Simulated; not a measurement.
# Re8Si8, PBE: a self-consistent calculation at fixed positions

Program: an electronic-structure code (development build), plane waves with its own PAW datasets. The cell is a known structure type with other elements put in, then strained and with its atoms displaced. It was generated, and needn't be a real material.

## Input

Lengths are in Å, energies in eV and positions fractional. Keys for the starting density, mixing and convergence are left out.

```yaml
crystal:
  lattice:
    - [0.027879, 0.002796, 4.683308]
    - [6.040112, -5.960779, 2.373258]
    - [5.893847, 5.842394, -2.303006]
  atoms:
    - { symbol: Re, position: [0.038321, 0.597939, 0.370706] }
    - { symbol: Re, position: [0.630324, 0.138614, 0.635797] }
    - { symbol: Re, position: [0.774528, 0.869857, 0.129866] }
    - { symbol: Re, position: [0.585192, 0.399246, 0.896817] }
    - { symbol: Re, position: [0.025053, 0.392487, 0.665084] }
    - { symbol: Re, position: [0.401024, 0.630602, 0.125212] }
    - { symbol: Re, position: [0.192636, 0.128749, 0.870024] }
    - { symbol: Re, position: [0.421194, 0.875521, 0.382579] }
    - { symbol: Si, position: [0.566977, 0.55645, 0.427127] }
    - { symbol: Si, position: [0.147513, 0.097373, 0.539856] }
    - { symbol: Si, position: [0.182015, 0.947595, 0.073127] }
    - { symbol: Si, position: [0.080614, 0.438364, 0.934538] }
    - { symbol: Si, position: [0.424478, 0.439452, 0.57947] }
    - { symbol: Si, position: [0.828826, 0.576272, 0.048064] }
    - { symbol: Si, position: [0.798621, 0.043731, 0.934936] }
    - { symbol: Si, position: [0.846399, 0.954492, 0.388475] }
kpoints:
  mp_grid: { grid: [4, 2, 2], shift: [0.0, 0.0, 0.5] }
magnetization:
  spin_polarized: false
scf:
  occupations: { method: fermi_dirac }
  lower_state_search: "off"
hamiltonian:
  pseudopotentials: { kind: paw }
  xc: pbe
basis:
  ecutwfc: 420
```

## Result

- Free energy: -92018.3177 eV per cell, -5751.1449 eV per atom (its zero depends on the PAW datasets)
- Energy extrapolated to zero smearing: -92018.1095 eV per cell
- Valence electrons: 152
- k-points at the start of the run: 8
- Spin: not polarised

Electrons near each atom are the smooth valence density's integral over a sphere (radii in Å: Re 1.40, Si 1.40). The spheres may overlap, only waves up to 11 Å⁻¹ are summed, and the values aren't ionic charges.

| Atom | Electrons |
|---|---|
| Re 1 | 13.60 |
| Re 2 | 13.55 |
| Re 3 | 13.85 |
| Re 4 | 13.73 |
| Re 5 | 13.76 |
| Re 6 | 13.64 |
| Re 7 | 13.58 |
| Re 8 | 13.60 |
| Si 9 | 4.04 |
| Si 10 | 3.76 |
| Si 11 | 4.23 |
| Si 12 | 4.53 |
| Si 13 | 4.18 |
| Si 14 | 4.59 |
| Si 15 | 4.22 |
| Si 16 | 4.03 |

Long-wave Fourier components of the smooth valence density, as the integral over the cell of the density times exp(-iG·r), in electrons:

| h k l | d, Å | Re | Im |
|---|---|---|---|
| 0 1 0 | 8.476 | -4.94 | -0.06 |
| 0 0 1 | 8.309 | 4.48 | 0.52 |
| 0 1 1 | 5.966 | 51.7 | -1.83 |
| 0 1 -1 | 5.902 | -54.9 | 3.36 |
| 1 1 0 | 4.377 | -6.09 | 0.26 |
| 1 0 0 | 4.355 | -5.38 | -0.90 |
| 1 1 -1 | 4.351 | 10.1 | -3.87 |
| 1 0 -1 | 4.342 | -4.66 | -1.44 |
| 0 2 0 | 4.238 | 17.4 | -0.67 |
| 0 0 2 | 4.154 | 5.47 | 1.98 |
| 0 2 1 | 3.792 | 0.14 | 1.78 |
| 0 2 -1 | 3.759 | -0.83 | 1.94 |
| 0 1 2 | 3.746 | 1.74 | 1.30 |
| 0 1 -2 | 3.715 | -1.03 | 3.23 |

This state isn't known to be the ground state.
